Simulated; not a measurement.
# C4La2B4, a composed functional: a self-consistent calculation at fixed positions

Program: an electronic-structure code (development build), plane waves with its own PAW datasets. The cell matches entry 2107218 of the Crystallography Open Database, at 1.029 times its volume per atom.

## Input

Lengths are in Å, energies in eV and positions fractional. Keys for the starting density, mixing and convergence are left out.

```yaml
crystal:
  lattice:
    - [3.857908, 0.0, 0.0]
    - [0.0, 3.857908, 0.0]
    - [0.0, 0.0, 7.998562]
  atoms:
    - { symbol: C, position: [0.173, 0.5, 0.25] }
    - { symbol: C, position: [0.5, 0.827, 0.75] }
    - { symbol: C, position: [0.827, 0.5, 0.25] }
    - { symbol: C, position: [0.5, 0.173, 0.75] }
    - { symbol: La, position: [0.0, 0.0, 0.0] }
    - { symbol: La, position: [0.0, 0.0, 0.5] }
    - { symbol: B, position: [0.5, 0.226, 0.25] }
    - { symbol: B, position: [0.226, 0.5, 0.75] }
    - { symbol: B, position: [0.5, 0.774, 0.25] }
    - { symbol: B, position: [0.774, 0.5, 0.75] }
kpoints:
  mp_grid: { grid: [3, 3, 2], shift: [0, 0, 0] }
magnetization:
  spin_polarized: false
scf:
  occupations: { method: fermi_dirac }
hamiltonian:
  pseudopotentials: { kind: paw }
  xc: { exchange: pbesol, correlation: pbesol, exx: { coeff: 0.078 } }
basis:
  ecutwfc: 420
```

## Result

The hybrid ran on the mesh above. Its free energy and density were then corrected to a 5×5×3 mesh, by adding the change that a PBEsol run showed between the two meshes.

- Free energy: -13943.5269 eV per cell, -1394.3527 eV per atom (its zero depends on the PAW datasets)
- Valence electrons: 50
- k-points at the start of the run: 6
- Spin: not polarised

Electrons near each atom are the smooth valence density's integral over a sphere (radii in Å: C 1.06, La 1.40, B 1.15). The spheres may overlap, only waves up to 11 Å⁻¹ are summed, and the values aren't ionic charges.

| Atom | Electrons |
|---|---|
| C 1 | 4.50 |
| C 2 | 4.50 |
| C 3 | 4.50 |
| C 4 | 4.50 |
| La 5 | 8.27 |
| La 6 | 8.27 |
| B 7 | 3.39 |
| B 8 | 3.39 |
| B 9 | 3.39 |
| B 10 | 3.39 |

Long-wave Fourier components of the smooth valence density, as its integral over the cell times exp(-iG·r), in electrons:

| h k l | d, Å | Re | Im |
|---|---|---|---|
| 0 0 2 | 3.999 | -7.70 | 0.00 |
| 0 1 0 | 3.858 | 5.16 | 0.00 |
| 1 0 0 | 3.858 | 5.16 | 0.00 |
| 0 1 1 | 3.475 | 0.00 | 3.80 |
| 0 1 -1 | 3.475 | 0.00 | -3.80 |
| 1 0 1 | 3.475 | 0.00 | -3.80 |
| 1 0 -1 | 3.475 | 0.00 | 3.80 |
| 0 1 2 | 2.777 | 11.3 | 0.00 |
| 0 1 -2 | 2.777 | 11.3 | 0.00 |
| 1 0 2 | 2.777 | 11.3 | 0.00 |
| 1 0 -2 | 2.777 | 11.3 | 0.00 |
| 1 1 0 | 2.728 | 1.76 | 0.00 |
| 1 -1 0 | 2.728 | 1.76 | 0.00 |
| 1 1 2 | 2.254 | 7.80 | 0.00 |

This state isn't known to be the ground state.
